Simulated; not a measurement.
# Ga8Sr4, PBEsol: a self-consistent calculation at fixed positions

Program: an electronic-structure code (development build), plane waves with its own PAW datasets. The cell is a known structure type with other elements put in, at an estimated volume, with no exact symmetry. It was generated, and needn't be a real material.

## Input

Lengths are in Å, energies in eV and positions fractional. Keys for the starting density, mixing and convergence are left out.

```yaml
crystal:
  lattice:
    - [4.44767734, 0.06908716, -0.13212718]
    - [-2.16400814, 3.94935093, 0.1778954]
    - [-0.54174369, 0.529465, 19.12203785]
  atoms:
    - { symbol: Ga, position: [0.343695, 0.641927, 0.16044] }
    - { symbol: Ga, position: [0.665026, 0.351839, 0.672737] }
    - { symbol: Ga, position: [0.323897, 0.661084, 0.339784] }
    - { symbol: Ga, position: [0.651108, 0.34931, 0.838756] }
    - { symbol: Sr, position: [0.013502, 0.985421, 0.997809] }
    - { symbol: Sr, position: [0.991087, 0.977321, 0.499803] }
    - { symbol: Ga, position: [0.365491, 0.673958, 0.613] }
    - { symbol: Ga, position: [0.686932, 0.287805, 0.12628] }
    - { symbol: Ga, position: [0.333408, 0.665323, 0.883319] }
    - { symbol: Ga, position: [0.660536, 0.323485, 0.388479] }
    - { symbol: Sr, position: [0.006178, 0.970977, 0.256642] }
    - { symbol: Sr, position: [0.982411, 0.969276, 0.752354] }
kpoints:
  mp_grid: { grid: [5, 5, 1], shift: [0.0, 0.0, 0.5] }
magnetization:
  spin_polarized: false
scf:
  occupations: { method: fermi_dirac }
  lower_state_search: "off"
hamiltonian:
  pseudopotentials: { kind: paw }
  xc: pbesol
basis:
  ecutwfc: 420
```

## Result

- Free energy: -43917.9400 eV per cell, -3659.8283 eV per atom (its zero depends on the PAW datasets)
- Energy extrapolated to zero smearing: -43917.8070 eV per cell
- Valence electrons: 144
- k-points at the start of the run: 13
- Spin: not polarised

Electrons near each atom are the smooth valence density's integral over a sphere (radii in Å: Ga 1.40, Sr 1.40). The spheres may overlap, only waves up to 11 Å⁻¹ are summed, and the values aren't ionic charges.

| Atom | Electrons |
|---|---|
| Ga 1 | 11.91 |
| Ga 2 | 11.92 |
| Ga 3 | 11.92 |
| Ga 4 | 11.93 |
| Sr 5 | 7.93 |
| Sr 6 | 7.95 |
| Ga 7 | 11.85 |
| Ga 8 | 11.89 |
| Ga 9 | 11.88 |
| Ga 10 | 11.86 |
| Sr 11 | 8.11 |
| Sr 12 | 8.13 |

Long-wave Fourier components of the smooth valence density, as its integral over the cell times exp(-iG·r), in electrons:

| h k l | d, Å | Re | Im |
|---|---|---|---|
| 0 0 1 | 19.074 | -0.49 | 0.20 |
| 0 0 2 | 9.537 | -18.2 | 2.13 |
| 0 0 3 | 6.358 | -2.64 | -1.47 |
| 0 0 4 | 4.769 | -39.9 | 3.48 |
| 0 1 0 | 3.978 | -17.4 | 2.62 |
| 0 1 1 | 3.939 | 3.98 | -3.92 |
| 1 0 0 | 3.933 | -19.2 | 1.32 |
| 1 0 -1 | 3.870 | 8.69 | 1.50 |
| 0 1 -1 | 3.850 | -2.98 | 0.69 |
| 1 0 1 | 3.833 | -6.16 | -3.40 |
| 1 -1 0 | 3.824 | -14.7 | -0.27 |
| 0 0 5 | 3.815 | -0.78 | 4.50 |
| 1 -1 -1 | 3.808 | -10.7 | -3.41 |
| 0 1 2 | 3.748 | 8.30 | 0.00 |

This state isn't known to be the ground state.
